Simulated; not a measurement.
# CdF, r2SCAN: a self-consistent calculation at fixed positions

Program: an electronic-structure code (development build), plane waves with its own PAW datasets. The cell is a known structure type with other elements put in, then strained and with its atoms displaced. It was generated, and needn't be a real material.

## Input

Lengths are in Å, energies in eV and positions fractional. Keys for the starting density, mixing and convergence are left out.

```yaml
crystal:
  lattice:
    - [-0.000716, 2.429674, 2.428578]
    - [2.428207, 1.0e-06, 2.427862]
    - [2.427129, 2.42788, 0.001078]
  atoms:
    - { symbol: Cd, position: [0.039921, 0.018146, 0.960439] }
    - { symbol: F, position: [0.519158, 0.471775, 0.505046] }
kpoints:
  mp_grid: { grid: [6, 6, 6], shift: [0.0, 0.0, 0.0] }
magnetization:
  spin_polarized: false
scf:
  occupations: { method: fermi_dirac }
  lower_state_search: "off"
hamiltonian:
  pseudopotentials: { kind: paw }
  xc: r2scan
basis:
  ecutwfc: 500
```

## Result

- Free energy: -9077.6065 eV per cell, -4538.8032 eV per atom (its zero depends on the PAW datasets)
- Energy extrapolated to zero smearing: -9077.5964 eV per cell
- Valence electrons: 27
- k-points at the start of the run: 112
- Spin: not polarised

Electrons near each atom are the smooth valence density's integral over a sphere (radii in Å: Cd 1.40, F 0.96). The spheres may overlap, only waves up to 11 Å⁻¹ are summed, and the values aren't ionic charges.

| Atom | Electrons |
|---|---|
| Cd 1 | 18.63 |
| F 2 | 6.73 |

Long-wave Fourier components of the smooth valence density, as its integral over the cell times exp(-iG·r), in electrons:

| h k l | d, Å | Re | Im |
|---|---|---|---|
| 1 0 0 | 2.805 | 7.21 | -2.55 |
| 1 1 1 | 2.804 | 7.49 | -1.62 |
| 0 1 0 | 2.804 | 7.57 | -2.38 |
| 0 0 1 | 2.802 | 7.18 | 3.32 |
| 1 0 1 | 2.429 | 16.2 | -0.75 |
| 0 1 1 | 2.428 | 16.1 | 2.23 |
| 1 1 0 | 2.428 | 15.5 | -3.81 |
| 1 -1 0 | 1.718 | 10.6 | -2.00 |
| 2 1 1 | 1.718 | 10.3 | -3.02 |
| 1 2 1 | 1.717 | 10.6 | -1.05 |
| 1 0 -1 | 1.717 | 9.89 | -3.89 |
| 1 1 2 | 1.716 | 10.8 | 0.97 |
| 0 1 -1 | 1.716 | 10.3 | -1.98 |
| 2 0 1 | 1.465 | 3.00 | -0.72 |

This state isn't known to be the ground state.
